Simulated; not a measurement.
# Ni4C4O12, PBE: a self-consistent calculation at fixed positions

Program: an electronic-structure code (development build), plane waves with its own PAW datasets. The cell is a known structure type with other elements put in, at an estimated volume. It was generated, and needn't be a real material.

## Input

Lengths are in Å, energies in eV and positions fractional. Keys for the starting density, mixing and convergence are left out.

```yaml
crystal:
  lattice:
    - [4.61933183, 0.0, 0.0]
    - [-4.61933084, 8.00091865, 0.0]
    - [0.0, -2.66696959, 5.04613313]
  atoms:
    - { symbol: Ni, position: [0.0, 0.0, 0.0], spin: 2.0 }
    - { symbol: Ni, position: [0.0, 0.5, 0.0], spin: 2.0 }
    - { symbol: Ni, position: [0.5, 0.0, 0.5], spin: -2.0 }
    - { symbol: Ni, position: [0.5, 0.5, 0.5], spin: -2.0 }
    - { symbol: C, position: [0.25, 0.25, 0.75] }
    - { symbol: C, position: [0.25, 0.75, 0.75] }
    - { symbol: C, position: [0.75, 0.25, 0.25] }
    - { symbol: C, position: [0.75, 0.75, 0.25] }
    - { symbol: O, position: [0.5195, 0.25, 0.75] }
    - { symbol: O, position: [0.5195, 0.75, 0.75] }
    - { symbol: O, position: [0.25, 0.38475, 0.75] }
    - { symbol: O, position: [0.25, 0.88475, 0.75] }
    - { symbol: O, position: [0.9805, 0.11525, 0.75] }
    - { symbol: O, position: [0.9805, 0.61525, 0.75] }
    - { symbol: O, position: [0.4805, 0.25, 0.25] }
    - { symbol: O, position: [0.4805, 0.75, 0.25] }
    - { symbol: O, position: [0.75, 0.11525, 0.25] }
    - { symbol: O, position: [0.75, 0.61525, 0.25] }
    - { symbol: O, position: [0.0195, 0.38475, 0.25] }
    - { symbol: O, position: [0.0195, 0.88475, 0.25] }
kpoints:
  mp_grid: { grid: [5, 3, 4], shift: [0.0, 0.5, 0.5] }
magnetization:
  spin_polarized: true
scf:
  occupations: { method: fermi_dirac }
hamiltonian:
  pseudopotentials: { kind: paw }
  xc: pbe
basis:
  ecutwfc: 420
```

## Result

- Free energy: -31163.2929 eV per cell, -1558.1646 eV per atom (its zero depends on the PAW datasets)
- Energy extrapolated to zero smearing: -31163.2920 eV per cell
- Valence electrons: 160
- k-points at the start of the run: 30
- Spin: collinear
- Total spin moment of the cell: about 0.0 μB

Electrons near each atom are the smooth valence density's integral over a sphere (radii in Å: Ni 1.38, C 1.06, O 0.95). The spheres may overlap, only waves up to 11 Å⁻¹ are summed, and the values aren't ionic charges. The spin moments are the program's own, from other spheres that don't overlap.

| Atom | Electrons | Spin moment, μB |
|---|---|---|
| Ni 1 | 17.29 | 1.56 |
| Ni 2 | 17.29 | 1.56 |
| Ni 3 | 17.29 | -1.56 |
| Ni 4 | 17.29 | -1.56 |
| C 5 | 6.48 | 0.00 |
| C 6 | 6.48 | 0.00 |
| C 7 | 6.48 | 0.00 |
| C 8 | 6.48 | 0.00 |
| O 9 | 6.04 | 0.00 |
| O 10 | 6.04 | 0.00 |
| O 11 | 6.04 | 0.00 |
| O 12 | 6.04 | 0.00 |
| O 13 | 6.04 | 0.00 |
| O 14 | 6.04 | 0.00 |
| O 15 | 6.04 | 0.00 |
| O 16 | 6.04 | 0.00 |
| O 17 | 6.04 | 0.00 |
| O 18 | 6.04 | 0.00 |
| O 19 | 6.04 | 0.00 |
| O 20 | 6.04 | 0.00 |

Long-wave Fourier components of the smooth valence density, as its integral over the cell times exp(-iG·r), in electrons:

| h k l | d, Å | Re | Im |
|---|---|---|---|
| 0 2 0 | 3.537 | 33.5 | 0.00 |
| 1 0 -1 | 3.537 | 33.5 | 0.00 |
| 1 -2 1 | 3.537 | 33.5 | 0.00 |
| 1 0 1 | 2.749 | 71.5 | 0.00 |
| 1 -2 -1 | 2.749 | 71.5 | 0.00 |
| 0 2 -2 | 2.749 | 71.5 | 0.00 |
| 0 0 2 | 2.523 | -4.50 | 0.00 |
| 1 2 -1 | 2.310 | 34.7 | 0.00 |
| 1 -4 1 | 2.310 | 34.7 | 0.00 |
| 2 -2 0 | 2.310 | 34.7 | 0.00 |
| 1 2 0 | 2.100 | 28.8 | 0.00 |
| 1 -4 0 | 2.100 | -28.8 | 0.00 |
| 2 -2 1 | 2.100 | -28.8 | 0.00 |
| 2 -2 -1 | 2.100 | 28.8 | 0.00 |

This state isn't known to be the ground state.
